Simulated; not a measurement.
# Ag, PBE: a self-consistent calculation at fixed positions

Program: an electronic-structure code (development build), plane waves with its own PAW datasets. The system is an isolated atom, molecule or cluster in a periodic box.

## Input

Lengths are in Å, energies in eV and positions fractional. Keys for the starting density, mixing and convergence are left out.

```yaml
crystal:
  lattice:
    - [6.725665, 0.0, 0.0]
    - [0.0, 5.63013, 0.0]
    - [0.0, 0.0, 5.415879]
  atoms:
    - { symbol: Ag, position: [0.939447, 0.808055, 0.34311] }
kpoints:
  mp_grid: { grid: [1, 1, 1], shift: [0.0, 0.0, 0.0] }
magnetization:
  spin_polarized: false
scf:
  occupations: { method: fermi_dirac }
  lower_state_search: "off"
hamiltonian:
  pseudopotentials: { kind: paw }
  xc: pbe
basis:
  ecutwfc: 420
```

## Result

- Free energy: -7588.4137 eV per cell, -7588.4137 eV per atom (its zero depends on the PAW datasets)
- Energy extrapolated to zero smearing: -7588.3444 eV per cell
- Valence electrons: 19
- k-points at the start of the run: 1
- Spin: not polarised

Electrons near each atom are the smooth valence density's integral over a sphere (radii in Å: Ag 1.40). The spheres may overlap, only waves up to 11 Å⁻¹ are summed, and the values aren't ionic charges.

| Atom | Electrons |
|---|---|
| Ag 1 | 17.75 |

Long-wave Fourier components of the smooth valence density, as its integral over the cell times exp(-iG·r), in electrons:

| h k l | d, Å | Re | Im |
|---|---|---|---|
| 1 0 0 | 6.726 | 16.1 | 6.42 |
| 0 1 0 | 5.630 | 5.94 | 15.5 |
| 0 0 1 | 5.416 | -9.09 | -13.7 |
| 1 1 0 | 4.317 | -0.24 | 15.3 |
| 1 -1 0 | 4.317 | 10.4 | -11.3 |
| 1 0 1 | 4.218 | -3.09 | -14.9 |
| 1 0 -1 | 4.218 | -12.5 | 8.65 |
| 0 1 1 | 3.903 | 8.56 | -12.0 |
| 0 1 -1 | 3.903 | -14.3 | -3.21 |
| 1 1 1 | 3.376 | 11.5 | -7.37 |
| 1 1 -1 | 3.376 | -11.3 | -7.72 |
| 1 -1 1 | 3.376 | -13.5 | -2.18 |
| 1 -1 -1 | 3.376 | 3.25 | 13.3 |
| 2 0 0 | 3.363 | 9.90 | 9.43 |

This state isn't known to be the ground state.
